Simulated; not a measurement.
# Ag4Sm4, r2SCAN: a self-consistent calculation at fixed positions

Program: an electronic-structure code (development build), plane waves with its own PAW datasets. The cell is a slab in vacuum. It was generated, and needn't be a real material.

## Input

Lengths are in Å, energies in eV and positions fractional. Keys for the starting density, mixing and convergence are left out.

```yaml
crystal:
  lattice:
    - [3.649981, 0.0, 0.0]
    - [-0.030272, 3.629318, 0.0]
    - [0.0, 0.0, 22.619512]
  atoms:
    - { symbol: Ag, position: [0.971559, 0.022, 0.042404] }
    - { symbol: Ag, position: [0.90456, 0.107721, 0.207968] }
    - { symbol: Ag, position: [0.973564, 0.986471, 0.35309] }
    - { symbol: Ag, position: [0.005172, 0.904496, 0.530146] }
    - { symbol: Sm, position: [0.581982, 0.537233, 0.12461] }
    - { symbol: Sm, position: [0.399534, 0.530485, 0.290945] }
    - { symbol: Sm, position: [0.565507, 0.499143, 0.44385] }
    - { symbol: Sm, position: [0.549427, 0.559701, 0.616138] }
kpoints:
  mp_grid: { grid: [5, 5, 1], shift: [0.5, 0.5, 0.0] }
magnetization:
  spin_polarized: false
scf:
  occupations: { method: cold, width: 0.0237 }
hamiltonian:
  pseudopotentials: { kind: paw }
  xc: r2scan
basis:
  ecutwfc: 500
```

## Result

- Free energy: -63427.1967 eV per cell, -7928.3996 eV per atom (its zero depends on the PAW datasets)
- Energy extrapolated to zero smearing: -63427.1973 eV per cell
- Valence electrons: 140
- k-points at the start of the run: 13
- Spin: not polarised

Electrons near each atom are the smooth valence density's integral over a sphere (radii in Å: Ag 1.40, Sm 1.40). The spheres may overlap, only waves up to 11 Å⁻¹ are summed, and the values aren't ionic charges.

| Atom | Electrons |
|---|---|
| Ag 1 | 18.01 |
| Ag 2 | 18.20 |
| Ag 3 | 18.28 |
| Ag 4 | 18.16 |
| Sm 5 | 13.76 |
| Sm 6 | 13.83 |
| Sm 7 | 13.72 |
| Sm 8 | 13.70 |

Long-wave Fourier components of the smooth valence density, as its integral over the cell times exp(-iG·r), in electrons:

| h k l | d, Å | Re | Im |
|---|---|---|---|
| 0 0 1 | 22.619 | -26.2 | -56.0 |
| 0 0 2 | 11.310 | 12.2 | -20.6 |
| 0 0 3 | 7.540 | 2.44 | 2.18 |
| 0 0 4 | 5.655 | -2.66 | -21.9 |
| 0 0 5 | 4.524 | 4.20 | -2.99 |
| 0 0 6 | 3.770 | 7.18 | -12.3 |
| 1 0 0 | 3.650 | 18.2 | 18.7 |
| 0 1 0 | 3.629 | 11.8 | 6.31 |
| 1 0 1 | 3.603 | 13.3 | -9.97 |
| 1 0 -1 | 3.603 | -1.74 | 15.0 |
| 0 1 1 | 3.583 | -0.17 | -23.9 |
| 0 1 -1 | 3.583 | 17.0 | -4.76 |
| 1 0 2 | 3.474 | 21.0 | 6.00 |
| 1 0 -2 | 3.474 | -1.03 | -0.58 |

This state isn't known to be the ground state.
